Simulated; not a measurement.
# NdPt2Si2, a composed functional: a self-consistent calculation at fixed positions

Program: an electronic-structure code (development build), plane waves with its own PAW datasets. The cell is a slab in vacuum. It was generated, and needn't be a real material.

## Input

Lengths are in Å, energies in eV and positions fractional. Keys for the starting density, mixing and convergence are left out.

```yaml
crystal:
  lattice:
    - [6.140685, 0.0, 0.0]
    - [1.499511, 9.489686, 0.0]
    - [0.0, 0.0, 17.87956894]
  atoms:
    - { symbol: Nd, position: [0.072708, 0.189454, 0.50059018] }
    - { symbol: Pt, position: [0.624928, 0.03188, 0.52459704] }
    - { symbol: Pt, position: [0.544482, 0.353464, 0.47540296] }
    - { symbol: Si, position: [0.344007, 0.872905, 0.51216143] }
    - { symbol: Si, position: [0.808203, 0.527031, 0.48886828] }
kpoints:
  mp_grid: { grid: [3, 2, 1], shift: [0.0, 0.0, 0.0] }
magnetization:
  spin_polarized: false
scf:
  occupations: { method: gaussian, width: 0.0392 }
  lower_state_search: "off"
hamiltonian:
  pseudopotentials: { kind: paw }
  xc: { exchange: { slater: 0.48, rpbe: 0.52 }, correlation: lda }
efield:
  axis: 3
  dipole_correction: true
  amplitude: -0.149
basis:
  ecutwfc: 420
```

## Result

- Free energy: -33425.9104 eV per cell, -6685.1821 eV per atom (its zero depends on the PAW datasets)
- Energy extrapolated to zero smearing: -33425.8887 eV per cell
- Valence electrons: 58
- k-points at the start of the run: 4
- Spin: not polarised

Electrons near each atom are the smooth valence density's integral over a sphere (radii in Å: Nd 1.40, Pt 1.40, Si 1.40). The spheres may overlap, only waves up to 11 Å⁻¹ are summed, and the values aren't ionic charges.

| Atom | Electrons |
|---|---|
| Nd 1 | 11.40 |
| Pt 2 | 16.73 |
| Pt 3 | 16.71 |
| Si 4 | 2.79 |
| Si 5 | 2.74 |

Long-wave Fourier components of the smooth valence density, as its integral over the cell times exp(-iG·r), in electrons:

| h k l | d, Å | Re | Im |
|---|---|---|---|
| 0 0 1 | 17.880 | -56.3 | 0.12 |
| 0 1 0 | 9.490 | 10.1 | -25.5 |
| 0 0 2 | 8.940 | 51.7 | -0.21 |
| 0 1 1 | 8.382 | -11.5 | 29.5 |
| 0 1 -1 | 8.382 | -8.15 | 20.3 |
| 0 1 2 | 6.507 | 12.2 | -31.8 |
| 0 1 -2 | 6.507 | 6.02 | -14.6 |
| 1 0 0 | 6.065 | -17.5 | 11.2 |
| 0 0 3 | 5.960 | -44.9 | 0.25 |
| 1 0 1 | 5.744 | 16.3 | -10.4 |
| 1 0 -1 | 5.744 | 17.6 | -11.3 |
| 1 1 0 | 5.516 | 2.30 | 7.02 |
| 1 1 1 | 5.271 | -2.73 | -9.87 |
| 1 1 -1 | 5.271 | -1.75 | -3.66 |

This state isn't known to be the ground state.
